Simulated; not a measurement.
# Ba2Cl6Ni2, PBE: a self-consistent calculation at fixed positions

Program: an electronic-structure code (development build), plane waves with its own PAW datasets. The cell is a known structure type with other elements put in, then strained and with its atoms displaced. It was generated, and needn't be a real material.

## Input

Lengths are in Å, energies in eV and positions fractional. Keys for the starting density, mixing and convergence are left out.

```yaml
crystal:
  lattice:
    - [6.913632, 0.005085, -0.007017]
    - [-3.452412, 5.964258, -0.005827]
    - [-0.005958, -0.009154, 5.847734]
  atoms:
    - { symbol: Ba, position: [0.358825, 0.682629, 0.717125] }
    - { symbol: Ba, position: [0.672094, 0.334975, 0.256084] }
    - { symbol: Cl, position: [0.125072, 0.83575, 0.291458] }
    - { symbol: Cl, position: [0.347681, 0.175717, 0.731273] }
    - { symbol: Cl, position: [0.185089, 0.319247, 0.254093] }
    - { symbol: Cl, position: [0.886047, 0.2002, 0.72183] }
    - { symbol: Cl, position: [0.677102, 0.8673, 0.252119] }
    - { symbol: Cl, position: [0.842016, 0.680716, 0.809162] }
    - { symbol: Ni, position: [0.993244, 0.981951, 0.031257] }
    - { symbol: Ni, position: [0.98582, 0.998686, 0.535035] }
kpoints:
  mp_grid: { grid: [3, 3, 3], shift: [0.5, 0.5, 0.5] }
magnetization:
  spin_polarized: false
scf:
  occupations: { method: fermi_dirac }
  lower_state_search: "off"
hamiltonian:
  pseudopotentials: { kind: paw }
  xc: pbe
basis:
  ecutwfc: 420
```

## Result

- Free energy: -30069.0114 eV per cell, -3006.9011 eV per atom (its zero depends on the PAW datasets)
- Energy extrapolated to zero smearing: -30068.8674 eV per cell
- Valence electrons: 98
- k-points at the start of the run: 14
- Spin: not polarised

Electrons near each atom are the smooth valence density's integral over a sphere (radii in Å: Ba 1.40, Cl 1.28, Ni 1.38). The spheres may overlap, only waves up to 11 Å⁻¹ are summed, and the values aren't ionic charges.

| Atom | Electrons |
|---|---|
| Ba 1 | 7.26 |
| Ba 2 | 7.27 |
| Cl 3 | 6.33 |
| Cl 4 | 6.24 |
| Cl 5 | 6.26 |
| Cl 6 | 6.33 |
| Cl 7 | 6.29 |
| Cl 8 | 6.31 |
| Ni 9 | 17.68 |
| Ni 10 | 17.72 |

Long-wave Fourier components of the smooth valence density, as its integral over the cell times exp(-iG·r), in electrons:

| h k l | d, Å | Re | Im |
|---|---|---|---|
| 1 0 0 | 5.986 | 33.5 | 2.62 |
| 1 -1 0 | 5.978 | 34.5 | -0.17 |
| 0 1 0 | 5.967 | 33.0 | 0.85 |
| 0 0 1 | 5.848 | -2.99 | -0.08 |
| 1 0 -1 | 4.190 | -1.35 | 2.61 |
| 0 1 -1 | 4.183 | -0.58 | 3.67 |
| 1 -1 -1 | 4.181 | 4.17 | -3.58 |
| 1 -1 1 | 4.180 | -0.23 | -4.13 |
| 1 0 1 | 4.176 | 2.67 | 2.13 |
| 0 1 1 | 4.170 | -2.28 | 1.76 |
| 2 -1 0 | 3.457 | 29.5 | -0.70 |
| 1 1 0 | 3.450 | 28.0 | 3.78 |
| 1 -2 0 | 3.446 | 28.8 | -0.80 |
| 2 0 0 | 2.993 | 17.7 | 5.25 |

This state isn't known to be the ground state.
